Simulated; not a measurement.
# I4W3, PBEsol: a self-consistent calculation at fixed positions

Program: an electronic-structure code (development build), plane waves with its own PAW datasets. The cell is a known structure type with other elements put in, at an estimated volume. It was generated, and needn't be a real material.

## Input

Lengths are in Å, energies in eV and positions fractional. Keys for the starting density, mixing and convergence are left out.

```yaml
crystal:
  lattice:
    - [5.69267968, 0.0, 0.0]
    - [0.0, 5.69267968, 0.0]
    - [0.0, 0.0, 5.69267968]
  atoms:
    - { symbol: I, position: [0.5, 0.5, 0.5] }
    - { symbol: I, position: [0.5, 0.0, 0.0] }
    - { symbol: I, position: [0.0, 0.5, 0.0] }
    - { symbol: I, position: [0.0, 0.0, 0.5] }
    - { symbol: W, position: [0.5, 0.5, 0.0] }
    - { symbol: W, position: [0.0, 0.5, 0.5] }
    - { symbol: W, position: [0.5, 0.0, 0.5] }
kpoints:
  mp_grid: { grid: [3, 3, 3], shift: [0.0, 0.0, 0.0] }
magnetization:
  spin_polarized: false
scf:
  occupations: { method: fermi_dirac }
  lower_state_search: "off"
hamiltonian:
  pseudopotentials: { kind: paw }
  xc: pbesol
basis:
  ecutwfc: 420
```

## Result

- Free energy: -60487.2373 eV per cell, -8641.0339 eV per atom (its zero depends on the PAW datasets)
- Energy extrapolated to zero smearing: -60486.9577 eV per cell
- Valence electrons: 110
- k-points at the start of the run: 4
- Spin: not polarised

Electrons near each atom are the smooth valence density's integral over a sphere (radii in Å: I 1.40, W 1.40). The spheres may overlap, only waves up to 11 Å⁻¹ are summed, and the values aren't ionic charges.

| Atom | Electrons |
|---|---|
| I 1 | 15.24 |
| I 2 | 15.16 |
| I 3 | 15.16 |
| I 4 | 15.16 |
| W 5 | 12.30 |
| W 6 | 12.30 |
| W 7 | 12.30 |

Long-wave Fourier components of the smooth valence density, as its integral over the cell times exp(-iG·r), in electrons:

| h k l | d, Å | Re | Im |
|---|---|---|---|
| 0 0 1 | 5.693 | -11.4 | 0.00 |
| 0 1 0 | 5.693 | -11.4 | 0.00 |
| 1 0 0 | 5.693 | -11.4 | 0.00 |
| 0 1 1 | 4.025 | -9.58 | 0.00 |
| 0 1 -1 | 4.025 | -9.58 | 0.00 |
| 1 0 1 | 4.025 | -9.58 | 0.00 |
| 1 0 -1 | 4.025 | -9.58 | 0.00 |
| 1 1 0 | 4.025 | -9.58 | 0.00 |
| 1 -1 0 | 4.025 | -9.58 | 0.00 |
| 1 1 1 | 3.287 | -19.1 | 0.00 |
| 1 1 -1 | 3.287 | -19.1 | 0.00 |
| 1 -1 1 | 3.287 | -19.1 | 0.00 |
| 1 -1 -1 | 3.287 | -19.1 | 0.00 |
| 0 0 2 | 2.846 | 58.9 | 0.00 |

This state isn't known to be the ground state.
